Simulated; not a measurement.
# Pd3TaTi2Ge3, PBE: a self-consistent calculation at fixed positions

Program: an electronic-structure code (development build), plane waves with its own PAW datasets. The cell is a crystal's, with a point defect. It was generated, and needn't be a real material.

## Input

Lengths are in Å, energies in eV and positions fractional. Keys for the starting density, mixing and convergence are left out.

```yaml
crystal:
  lattice:
    - [6.744705, 0.001544, 0.000981]
    - [-3.371015, 5.845832, 0.000613]
    - [0.000549, 0.000714, 3.772202]
  atoms:
    - { symbol: Pd, position: [0.260846, 0.002025, 0.499872] }
    - { symbol: Pd, position: [0.741291, 0.744834, 0.498379] }
    - { symbol: Pd, position: [0.0021, 0.261969, 0.484874] }
    - { symbol: Ta, position: [0.583047, 0.987864, 0.997922] }
    - { symbol: Ti, position: [0.413262, 0.41093, 0.985566] }
    - { symbol: Ti, position: [0.002873, 0.591167, 0.014944] }
    - { symbol: Ge, position: [0.333606, 0.663511, 0.486613] }
    - { symbol: Ge, position: [0.671472, 0.346911, 0.487105] }
    - { symbol: Ge, position: [0.005617, 0.011225, 0.997082] }
kpoints:
  mp_grid: { grid: [3, 3, 5], shift: [0.0, 0.5, 0.0] }
magnetization:
  spin_polarized: false
scf:
  occupations: { method: fermi_dirac }
  lower_state_search: "off"
hamiltonian:
  pseudopotentials: { kind: paw }
  xc: pbe
basis:
  ecutwfc: 420
```

## Result

- Free energy: -48740.1378 eV per cell, -5415.5709 eV per atom (its zero depends on the PAW datasets)
- Energy extrapolated to zero smearing: -48740.0434 eV per cell
- Valence electrons: 133
- k-points at the start of the run: 23
- Spin: not polarised

Electrons near each atom are the smooth valence density's integral over a sphere (radii in Å: Pd 1.40, Ta 1.40, Ti 1.40, Ge 1.40). The spheres may overlap, only waves up to 11 Å⁻¹ are summed, and the values aren't ionic charges.

| Atom | Electrons |
|---|---|
| Pd 1 | 17.48 |
| Pd 2 | 17.50 |
| Pd 3 | 17.50 |
| Ta 4 | 10.93 |
| Ti 5 | 10.72 |
| Ti 6 | 10.69 |
| Ge 7 | 13.37 |
| Ge 8 | 13.30 |
| Ge 9 | 13.33 |

Long-wave Fourier components of the smooth valence density, as its integral over the cell times exp(-iG·r), in electrons:

| h k l | d, Å | Re | Im |
|---|---|---|---|
| 0 1 0 | 5.847 | 6.29 | 0.33 |
| 1 0 0 | 5.844 | 6.54 | -0.67 |
| 1 -1 0 | 5.841 | 7.65 | 1.00 |
| 0 0 1 | 3.772 | -26.2 | -2.96 |
| 1 1 0 | 3.375 | 6.33 | -13.9 |
| 1 -2 0 | 3.374 | 8.52 | -8.91 |
| 2 -1 0 | 3.372 | 6.31 | 12.2 |
| 0 1 1 | 3.170 | 3.94 | 0.91 |
| 1 0 1 | 3.170 | 4.58 | -2.51 |
| 0 1 -1 | 3.169 | 4.37 | -1.64 |
| 1 -1 1 | 3.169 | 4.73 | 2.26 |
| 1 -1 -1 | 3.169 | 3.25 | -2.02 |
| 1 0 -1 | 3.169 | 3.79 | 0.60 |
| 0 2 0 | 2.923 | 2.59 | 0.75 |

This state isn't known to be the ground state.
